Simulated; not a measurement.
# H4O8S2, r2SCAN: a self-consistent calculation at fixed positions

Program: an electronic-structure code (development build), plane waves with its own PAW datasets. The cell is strained, with displaced atoms. It was generated, and needn't be a real material.

## Input

Lengths are in Å, energies in eV and positions fractional. Keys for the starting density, mixing and convergence are left out.

```yaml
crystal:
  lattice:
    - [3.961178, 2.458061, 0.005742]
    - [3.966591, -2.466803, -0.013417]
    - [-0.902412, -2.493327, -8.159276]
  atoms:
    - { symbol: H, position: [0.342379, 0.800612, 0.859532] }
    - { symbol: H, position: [0.829731, 0.520944, 0.647923] }
    - { symbol: H, position: [0.690201, 0.17976, 0.161944] }
    - { symbol: H, position: [0.167973, 0.472571, 0.355739] }
    - { symbol: O, position: [0.584371, 0.911853, 0.825483] }
    - { symbol: O, position: [0.76163, 0.22431, 0.676043] }
    - { symbol: O, position: [0.39808, 0.082883, 0.170636] }
    - { symbol: O, position: [0.209275, 0.800027, 0.321711] }
    - { symbol: S, position: [0.815613, 0.920681, 0.740101] }
    - { symbol: S, position: [0.173357, 0.091992, 0.250282] }
    - { symbol: O, position: [0.181786, 0.727491, 0.889521] }
    - { symbol: O, position: [0.865297, 0.718893, 0.615516] }
    - { symbol: O, position: [0.82137, 0.251468, 0.110841] }
    - { symbol: O, position: [0.134727, 0.281629, 0.375472] }
kpoints:
  mp_grid: { grid: [5, 5, 3], shift: [0.0, 0.5, 0.0] }
magnetization:
  spin_polarized: false
scf:
  occupations: { method: fermi_dirac }
  lower_state_search: "off"
hamiltonian:
  pseudopotentials: { kind: paw }
  xc: r2scan
basis:
  ecutwfc: 500
```

## Result

- Free energy: -6418.5137 eV per cell, -458.4653 eV per atom (its zero depends on the PAW datasets)
- Energy extrapolated to zero smearing: -6418.5137 eV per cell
- Valence electrons: 64
- k-points at the start of the run: 38
- Spin: not polarised

Electrons near each atom are the smooth valence density's integral over a sphere (radii in Å: H 0.66, O 0.95, S 1.32). The spheres may overlap, only waves up to 11 Å⁻¹ are summed, and the values aren't ionic charges.

| Atom | Electrons |
|---|---|
| H 1 | 0.93 |
| H 2 | 0.86 |
| H 3 | 1.01 |
| H 4 | 0.99 |
| O 5 | 5.97 |
| O 6 | 6.11 |
| O 7 | 6.11 |
| O 8 | 6.13 |
| S 9 | 10.13 |
| S 10 | 11.07 |
| O 11 | 5.89 |
| O 12 | 6.10 |
| O 13 | 6.01 |
| O 14 | 6.21 |

Long-wave Fourier components of the smooth valence density, as its integral over the cell times exp(-iG·r), in electrons:

| h k l | d, Å | Re | Im |
|---|---|---|---|
| 0 0 1 | 8.150 | 0.53 | -0.29 |
| 1 0 -1 | 4.104 | 12.3 | 0.90 |
| 0 1 0 | 4.102 | 13.6 | -0.27 |
| 0 0 2 | 4.075 | -16.9 | -0.49 |
| 0 1 1 | 4.002 | -8.73 | -1.18 |
| 1 0 0 | 3.979 | 7.01 | -0.29 |
| 1 1 0 | 3.940 | -0.33 | -0.11 |
| 1 1 -1 | 3.710 | 17.0 | -0.18 |
| 1 0 -2 | 3.417 | -18.5 | 0.10 |
| 1 1 1 | 3.404 | -6.95 | -0.48 |
| 0 1 -1 | 3.400 | 16.5 | 0.95 |
| 0 1 2 | 3.235 | -22.1 | 0.06 |
| 1 0 1 | 3.210 | -22.9 | -2.15 |
| 1 1 -2 | 3.002 | 0.27 | 0.85 |

This state isn't known to be the ground state.
